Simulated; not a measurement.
# Li2AlF8Hf, r2SCAN with spin-orbit coupling: a self-consistent calculation at fixed positions

Program: an electronic-structure code (development build), plane waves with its own PAW datasets. The cell is a known structure type with other elements put in, then strained and with its atoms displaced. It was generated, and needn't be a real material.

## Input

Lengths are in Å, energies in eV and positions fractional. Keys for the starting density, mixing and convergence are left out.

```yaml
crystal:
  lattice:
    - [-0.059081, 4.969367, 0.146613]
    - [5.088276, -0.059081, -0.186938]
    - [2.70725, 2.304048, -5.379539]
  atoms:
    - { symbol: Li, position: [0.521205, 0.525887, 0.995839] }
    - { symbol: Al, position: [0.98234, 0.000454, 0.984549] }
    - { symbol: F, position: [0.553658, 0.69407, 0.17613] }
    - { symbol: F, position: [0.306194, 0.732819, 0.830206] }
    - { symbol: F, position: [0.27218, 0.128596, 0.174303] }
    - { symbol: F, position: [0.882351, 0.463987, 0.803594] }
    - { symbol: F, position: [0.008273, 0.611462, 0.351928] }
    - { symbol: F, position: [0.387747, 0.357739, 0.622758] }
    - { symbol: F, position: [0.639975, 0.043103, 0.34939] }
    - { symbol: F, position: [0.974089, 0.988329, 0.64071] }
    - { symbol: Hf, position: [0.246874, 0.742149, 0.505004] }
    - { symbol: Li, position: [0.729868, 0.262251, 0.523495] }
kpoints:
  mp_grid: { grid: [4, 4, 4], shift: [0.5, 0.0, 0.0] }
magnetization:
  noncollinear: true
  spin_orbit: true
scf:
  occupations: { method: fermi_dirac }
hamiltonian:
  pseudopotentials: { kind: paw_fr }
  xc: r2scan
basis:
  ecutwfc: 500
```

## Result

- Free energy: -23151.4195 eV per cell, -1929.2850 eV per atom (its zero depends on the PAW datasets)
- Energy extrapolated to zero smearing: -23151.3674 eV per cell
- Valence electrons: 91
- k-points at the start of the run: 32
- Spin: spinor wavefunctions, with every site's spin moment under 0.01 μB

Electrons near each atom are the smooth valence density's integral over a sphere (radii in Å: Li 1.40, Al 1.40, F 0.96, Hf 1.40). The spheres may overlap, only waves up to 11 Å⁻¹ are summed, and the values aren't ionic charges.

| Atom | Electrons |
|---|---|
| Li 1 | 4.19 |
| Al 2 | 1.55 |
| F 3 | 6.76 |
| F 4 | 6.76 |
| F 5 | 6.76 |
| F 6 | 6.79 |
| F 7 | 6.79 |
| F 8 | 6.81 |
| F 9 | 6.76 |
| F 10 | 6.78 |
| Hf 11 | 24.24 |
| Li 12 | 3.90 |

Long-wave Fourier components of the smooth valence density, as its integral over the cell times exp(-iG·r), in electrons:

| h k l | d, Å | Re | Im |
|---|---|---|---|
| 0 0 1 | 5.342 | -25.8 | 0.47 |
| 0 1 1 | 4.719 | -1.33 | -21.0 |
| 1 0 0 | 4.601 | -1.59 | -22.9 |
| 0 1 0 | 4.464 | -3.26 | 23.1 |
| 1 0 1 | 4.407 | -2.19 | 23.5 |
| 1 -1 0 | 3.586 | -19.2 | -0.77 |
| 1 1 1 | 3.513 | -18.4 | -2.33 |
| 1 -1 -1 | 3.112 | 18.2 | 1.34 |
| 0 1 2 | 3.019 | -9.04 | 5.95 |
| 1 0 -1 | 2.974 | -8.62 | 5.13 |
| 1 1 2 | 2.948 | 19.2 | 1.04 |
| 1 1 0 | 2.922 | 17.6 | 1.72 |
| 1 -1 1 | 2.859 | 18.3 | 0.20 |
| 0 1 -1 | 2.822 | -4.65 | -4.08 |

A later search on this cell and these settings reached a state 21 meV per atom lower, so the state above isn't the ground state.
